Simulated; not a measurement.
# Rb3Br2Cd2, r2SCAN: a self-consistent calculation at fixed positions

Program: an electronic-structure code (development build), plane waves with its own PAW datasets. The system is an isolated atom, molecule or cluster in a periodic box.

## Input

Lengths are in Å, energies in eV and positions fractional. Keys for the starting density, mixing and convergence are left out.

```yaml
crystal:
  lattice:
    - [11.616829, 0.0, 0.0]
    - [0.0, 11.332148, 0.0]
    - [0.0, 0.0, 16.080142]
  atoms:
    - { symbol: Rb, position: [0.623568281, 0.592070202, 0.504734865], spin: 0.1429 }
    - { symbol: Br, position: [0.656509828, 0.51399833, 0.683306376], spin: 0.1429 }
    - { symbol: Br, position: [0.485174576, 0.470754184, 0.362163724], spin: 0.1429 }
    - { symbol: Cd, position: [0.649740558, 0.467251512, 0.274172861], spin: 0.1429 }
    - { symbol: Rb, position: [0.498386596, 0.32811161, 0.759595286], spin: 0.1429 }
    - { symbol: Cd, position: [0.572425052, 0.67188839, 0.742455842], spin: 0.1429 }
    - { symbol: Rb, position: [0.343490172, 0.624098264, 0.240404714], spin: 0.1429 }
kpoints:
  mp_grid: { grid: [1, 1, 1], shift: [0.0, 0.0, 0.0] }
magnetization:
  spin_polarized: true
scf:
  occupations: { method: gaussian, width: 0.0252 }
hamiltonian:
  pseudopotentials: { kind: paw }
  xc: r2scan
basis:
  ecutwfc: 500
```

## Result

- Free energy: -31956.5461 eV per cell, -4565.2209 eV per atom (its zero depends on the PAW datasets)
- Energy extrapolated to zero smearing: -31956.5461 eV per cell
- Valence electrons: 81
- k-points at the start of the run: 1
- Spin: collinear
- Total spin moment of the cell: about 1.0 μB

Electrons near each atom are the smooth valence density's integral over a sphere (radii in Å: Rb 1.40, Br 1.40, Cd 1.40). The spheres may overlap, only waves up to 11 Å⁻¹ are summed, and the values aren't ionic charges. The spin moments are the program's own, from other spheres that don't overlap.

| Atom | Electrons | Spin moment, μB |
|---|---|---|
| Rb 1 | 7.47 | 0.00 |
| Br 2 | 6.36 | 0.00 |
| Br 3 | 6.26 | 0.01 |
| Cd 4 | 18.78 | 0.01 |
| Rb 5 | 7.45 | 0.01 |
| Cd 6 | 18.89 | 0.00 |
| Rb 7 | 7.45 | 0.02 |

Long-wave Fourier components of the smooth valence density, as its integral over the cell times exp(-iG·r), in electrons:

| h k l | d, Å | Re | Im |
|---|---|---|---|
| 0 0 1 | 16.080 | -18.5 | 1.43 |
| 1 0 0 | 11.617 | -58.0 | 28.1 |
| 0 1 0 | 11.332 | -58.0 | 15.6 |
| 1 0 1 | 9.417 | 8.09 | -18.5 |
| 1 0 -1 | 9.417 | 18.2 | -2.23 |
| 0 1 1 | 9.263 | 6.07 | 6.35 |
| 0 1 -1 | 9.263 | 26.1 | -14.2 |
| 1 1 0 | 8.112 | 36.5 | -34.8 |
| 1 -1 0 | 8.112 | 42.9 | -12.3 |
| 0 0 2 | 8.040 | -49.7 | 4.94 |
| 1 1 1 | 7.242 | -0.63 | -7.03 |
| 1 1 -1 | 7.242 | -15.8 | 30.0 |
| 1 -1 1 | 7.242 | -24.6 | 17.3 |
| 1 -1 -1 | 7.242 | -4.45 | -5.54 |

This state isn't known to be the ground state.
